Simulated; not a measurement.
# DyITl2O4Ge, r2SCAN: a self-consistent calculation at fixed positions

Program: an electronic-structure code (development build), plane waves with its own PAW datasets. The cell is a crystal's, with a point defect. It was generated, and needn't be a real material.

## Input

Lengths are in Å, energies in eV and positions fractional. Keys for the starting density, mixing and convergence are left out.

```yaml
crystal:
  lattice:
    - [3.97421, -0.0085, 0.044592]
    - [-0.0085, 3.962727, -0.064719]
    - [0.105296, -0.152824, 9.448666]
  atoms:
    - { symbol: Dy, position: [0.99105, 0.98588, 0.990286] }
    - { symbol: I, position: [0.98609, 0.01571, 0.495341] }
    - { symbol: Tl, position: [0.484515, 0.508816, 0.727872] }
    - { symbol: Tl, position: [0.483231, 0.510607, 0.26941] }
    - { symbol: O, position: [0.496373, 0.011905, 0.855233] }
    - { symbol: O, position: [0.000451, 0.504354, 0.85245] }
    - { symbol: O, position: [0.490648, 0.988585, 0.156127] }
    - { symbol: O, position: [0.993931, 0.495586, 0.155935] }
    - { symbol: Ge, position: [0.546311, 0.501039, 0.024298] }
kpoints:
  mp_grid: { grid: [5, 5, 2], shift: [0.5, 0.0, 0.0] }
magnetization:
  spin_polarized: false
scf:
  occupations: { method: fermi_dirac }
  lower_state_search: standard
hamiltonian:
  pseudopotentials: { kind: paw }
  xc: r2scan
basis:
  ecutwfc: 500
```

## Result

- Free energy: -47633.1380 eV per cell, -5292.5709 eV per atom (its zero depends on the PAW datasets)
- Energy extrapolated to zero smearing: -47632.9804 eV per cell
- Valence electrons: 101
- k-points at the start of the run: 26
- Spin: not polarised

Electrons near each atom are the smooth valence density's integral over a sphere (radii in Å: Dy 1.40, I 1.40, Tl 1.40, O 0.95, Ge 1.40). The spheres may overlap, only waves up to 11 Å⁻¹ are summed, and the values aren't ionic charges.

| Atom | Electrons |
|---|---|
| Dy 1 | 17.99 |
| I 2 | 15.06 |
| Tl 3 | 11.25 |
| Tl 4 | 11.44 |
| O 5 | 5.65 |
| O 6 | 5.66 |
| O 7 | 5.65 |
| O 8 | 5.67 |
| Ge 9 | 13.15 |

Long-wave Fourier components of the smooth valence density, as its integral over the cell times exp(-iG·r), in electrons:

| h k l | d, Å | Re | Im |
|---|---|---|---|
| 0 0 1 | 9.443 | 26.4 | -1.77 |
| 0 0 2 | 4.722 | 14.7 | -0.63 |
| 1 0 0 | 3.973 | -0.71 | 3.07 |
| 0 1 0 | 3.961 | -1.31 | 1.22 |
| 0 1 -1 | 3.696 | -6.13 | 0.29 |
| 1 0 1 | 3.692 | -5.04 | 4.97 |
| 1 0 -1 | 3.634 | -5.77 | 0.76 |
| 0 1 1 | 3.611 | -5.36 | 4.38 |
| 0 0 3 | 3.148 | -0.88 | -1.07 |
| 0 1 -2 | 3.084 | 27.2 | -6.05 |
| 1 0 2 | 3.074 | 28.2 | 10.9 |
| 1 0 -2 | 3.007 | 26.2 | 0.52 |
| 0 1 2 | 2.987 | 27.0 | 4.64 |
| 1 -1 0 | 2.811 | 25.7 | 0.35 |

This state isn't known to be the ground state.
